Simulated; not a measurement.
# Co4Ti2Sn2, r2SCAN: a self-consistent calculation at fixed positions

Program: an electronic-structure code (development build), plane waves with its own PAW datasets. The cell is strained, with displaced atoms. It was generated, and needn't be a real material.

## Input

Lengths are in Å, energies in eV and positions fractional. Keys for the starting density, mixing and convergence are left out.

```yaml
crystal:
  lattice:
    - [-3.038428, 6.189288, 3.168809]
    - [3.038981, 0.057227, 3.054908]
    - [3.044902, 3.072228, 0.051307]
  atoms:
    - { symbol: Co, position: [0.11784, 0.371489, 0.257613] }
    - { symbol: Co, position: [0.617524, 0.879639, 0.251535] }
    - { symbol: Co, position: [0.379533, 0.122067, 0.754918] }
    - { symbol: Co, position: [0.883001, 0.609268, 0.76145] }
    - { symbol: Ti, position: [0.254023, 0.77845, 0.503479] }
    - { symbol: Ti, position: [0.756889, 0.259831, 0.498972] }
    - { symbol: Sn, position: [0.005825, 0.9874, 0.032581] }
    - { symbol: Sn, position: [0.505721, 0.517809, 0.987913] }
kpoints:
  mp_grid: { grid: [3, 5, 5], shift: [0.0, 0.0, 0.5] }
magnetization:
  spin_polarized: false
scf:
  occupations: { method: gaussian, width: 0.119 }
  lower_state_search: "off"
hamiltonian:
  pseudopotentials: { kind: paw }
  xc: r2scan
basis:
  ecutwfc: 500
```

## Result

- Free energy: -37613.4445 eV per cell, -4701.6806 eV per atom (its zero depends on the PAW datasets)
- Energy extrapolated to zero smearing: -37613.4038 eV per cell
- Valence electrons: 120
- k-points at the start of the run: 38
- Spin: not polarised

Electrons near each atom are the smooth valence density's integral over a sphere (radii in Å: Co 1.39, Ti 1.40, Sn 1.40). The spheres may overlap, only waves up to 11 Å⁻¹ are summed, and the values aren't ionic charges.

| Atom | Electrons |
|---|---|
| Co 1 | 16.87 |
| Co 2 | 16.84 |
| Co 3 | 16.84 |
| Co 4 | 16.85 |
| Ti 5 | 11.01 |
| Ti 6 | 10.98 |
| Sn 7 | 12.60 |
| Sn 8 | 12.58 |

Long-wave Fourier components of the smooth valence density, as the integral over the cell of the density times exp(-iG·r), in electrons:

| h k l | d, Å | Re | Im |
|---|---|---|---|
| 1 0 0 | 7.139 | 0.41 | -0.29 |
| 0 1 1 | 3.685 | -1.04 | -1.21 |
| 1 0 1 | 3.663 | 0.09 | -1.72 |
| 0 1 0 | 3.648 | 0.77 | 0.37 |
| 1 1 1 | 3.570 | 1.05 | 0.51 |
| 2 0 0 | 3.570 | 6.92 | -0.19 |
| 0 0 1 | 3.492 | 2.56 | -1.08 |
| 1 -1 0 | 3.483 | -1.87 | -1.65 |
| 2 0 1 | 3.068 | -19.9 | -1.70 |
| 1 1 0 | 3.056 | -20.1 | -4.78 |
| 1 -1 -1 | 3.042 | -19.9 | 1.32 |
| 2 1 1 | 2.857 | 0.51 | -0.81 |
| 1 0 -1 | 2.787 | -0.55 | 2.60 |
| 2 -1 0 | 2.784 | -1.81 | -2.86 |

This state isn't known to be the ground state. Spin polarisation was switched off, and a magnetic state may lie much lower.
